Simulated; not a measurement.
# S2Au3CsSe, PBE: a self-consistent calculation at fixed positions

Program: an electronic-structure code (development build), plane waves with its own PAW datasets. The cell is a crystal's, with a point defect. It was generated, and needn't be a real material.

## Input

Lengths are in Å, energies in eV and positions fractional. Keys for the starting density, mixing and convergence are left out.

```yaml
crystal:
  lattice:
    - [6.454738, -0.009137, 0.025172]
    - [-3.235282, 5.531567, -0.002195]
    - [0.020651, 0.009844, 5.277956]
  atoms:
    - { symbol: S, position: [0.646131, 0.289838, 0.326947] }
    - { symbol: S, position: [0.353958, 0.686364, 0.757043] }
    - { symbol: Au, position: [0.487598, 0.96703, 0.039874] }
    - { symbol: Au, position: [0.024454, 0.518719, 0.025742] }
    - { symbol: Au, position: [0.527175, 0.524865, 0.9725] }
    - { symbol: Cs, position: [0.962479, 0.992183, 0.50195] }
    - { symbol: Se, position: [0.31868, 0.610177, 0.27461] }
kpoints:
  mp_grid: { grid: [3, 3, 4], shift: [0.0, 0.5, 0.0] }
magnetization:
  spin_polarized: false
scf:
  occupations: { method: fermi_dirac }
  lower_state_search: "off"
hamiltonian:
  pseudopotentials: { kind: paw }
  xc: pbe
basis:
  ecutwfc: 420
```

## Result

- Free energy: -52389.3883 eV per cell, -7484.1983 eV per atom (its zero depends on the PAW datasets)
- Energy extrapolated to zero smearing: -52389.3485 eV per cell
- Valence electrons: 94
- k-points at the start of the run: 19
- Spin: not polarised

Electrons near each atom are the smooth valence density's integral over a sphere (radii in Å: S 1.32, Au 1.40, Cs 1.40, Se 1.40). The spheres may overlap, only waves up to 11 Å⁻¹ are summed, and the values aren't ionic charges.

| Atom | Electrons |
|---|---|
| S 1 | 5.26 |
| S 2 | 5.92 |
| Au 3 | 18.26 |
| Au 4 | 18.18 |
| Au 5 | 18.07 |
| Cs 6 | 6.69 |
| Se 7 | 15.89 |

Long-wave Fourier components of the smooth valence density, as its integral over the cell times exp(-iG·r), in electrons:

| h k l | d, Å | Re | Im |
|---|---|---|---|
| 1 -1 0 | 5.581 | -19.0 | 17.5 |
| 1 0 0 | 5.567 | -21.8 | -12.2 |
| 0 1 0 | 5.527 | -24.0 | 16.7 |
| 0 0 1 | 5.278 | 36.9 | -17.0 |
| 1 0 1 | 3.847 | -22.8 | 2.19 |
| 1 -1 1 | 3.844 | -9.46 | 12.3 |
| 1 -1 -1 | 3.825 | -23.1 | -10.6 |
| 0 1 1 | 3.824 | -14.5 | 12.2 |
| 1 0 -1 | 3.814 | -9.04 | -5.36 |
| 0 1 -1 | 3.810 | -18.5 | 1.49 |
| 2 -1 0 | 3.227 | 7.95 | 3.03 |
| 1 -2 0 | 3.204 | 6.35 | -3.61 |
| 1 1 0 | 3.196 | 6.66 | 2.14 |
| 2 -2 0 | 2.790 | 24.2 | -7.89 |

This state isn't known to be the ground state.
